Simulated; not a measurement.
# Se4Mo2, PBE with spin-orbit coupling: a self-consistent calculation at fixed positions

Program: an electronic-structure code (development build), plane waves with its own PAW datasets. The cell matches entry 2310945 of the Crystallography Open Database, at 1.009 times its volume per atom.

## Input

Lengths are in Å, energies in eV and positions fractional. Keys for the starting density, mixing and convergence are left out.

```yaml
crystal:
  lattice:
    - [1.648697, 2.855626, 0.0]
    - [-1.648697, 2.855626, 0.0]
    - [0.0, 0.0, 12.936856]
  atoms:
    - { symbol: Se, position: [0.3333, 0.3334, 0.625] }
    - { symbol: Se, position: [0.6666, 0.6667, 0.125] }
    - { symbol: Se, position: [0.3333, 0.3334, 0.875] }
    - { symbol: Se, position: [0.6667, 0.6667, 0.375] }
    - { symbol: Mo, position: [0.3333, 0.3334, 0.25], spin: 2, spin_axis: [0.0, 0.0, 1.0] }
    - { symbol: Mo, position: [0.6666, 0.6667, 0.75], spin: 2, spin_axis: [0.0, 0.0, 1.0] }
kpoints:
  mp_grid: { grid: [6, 6, 2], shift: [0.0, 0.0, 0.0] }
magnetization:
  noncollinear: true
  spin_orbit: true
scf:
  occupations: { method: fermi_dirac, width: 0.0274 }
hamiltonian:
  pseudopotentials: { kind: paw_fr }
  xc: pbe
basis:
  ecutwfc: 420
```

## Result

- Free energy: -31795.2622 eV per cell, -5299.2104 eV per atom (its zero depends on the PAW datasets)
- Energy extrapolated to zero smearing: -31795.2622 eV per cell
- Valence electrons: 92
- k-points at the start of the run: 72
- Spin: spinor wavefunctions, with every site's spin moment under 0.01 μB

Electrons near each atom are the smooth valence density's integral over a sphere (radii in Å: Se 1.40, Mo 1.40). The spheres may overlap, only waves up to 11 Å⁻¹ are summed, and the values aren't ionic charges.

| Atom | Electrons |
|---|---|
| Se 1 | 15.24 |
| Se 2 | 15.24 |
| Se 3 | 15.24 |
| Se 4 | 15.24 |
| Mo 5 | 12.92 |
| Mo 6 | 12.92 |

Long-wave Fourier components of the smooth valence density, as its integral over the cell times exp(-iG·r), in electrons:

| h k l | d, Å | Re | Im |
|---|---|---|---|
| 0 0 2 | 6.468 | -24.2 | 0.00 |
| 0 0 4 | 3.234 | -28.9 | 0.00 |
| 1 0 0 | 2.856 | -28.4 | -0.01 |
| 0 1 0 | 2.856 | -28.4 | 0.01 |
| 1 1 0 | 2.856 | -28.4 | 0.00 |
| 1 0 1 | 2.788 | 13.0 | 0.00 |
| 1 0 -1 | 2.788 | -13.1 | 0.00 |
| 0 1 1 | 2.788 | 13.0 | 0.00 |
| 0 1 -1 | 2.788 | -13.0 | 0.00 |
| 1 1 1 | 2.788 | -13.0 | 0.00 |
| 1 1 -1 | 2.788 | 13.1 | -0.01 |
| 1 0 2 | 2.612 | 6.51 | 0.01 |
| 1 0 -2 | 2.612 | 6.51 | 0.00 |
| 0 1 2 | 2.612 | 6.51 | 0.00 |

This state isn't known to be the ground state.
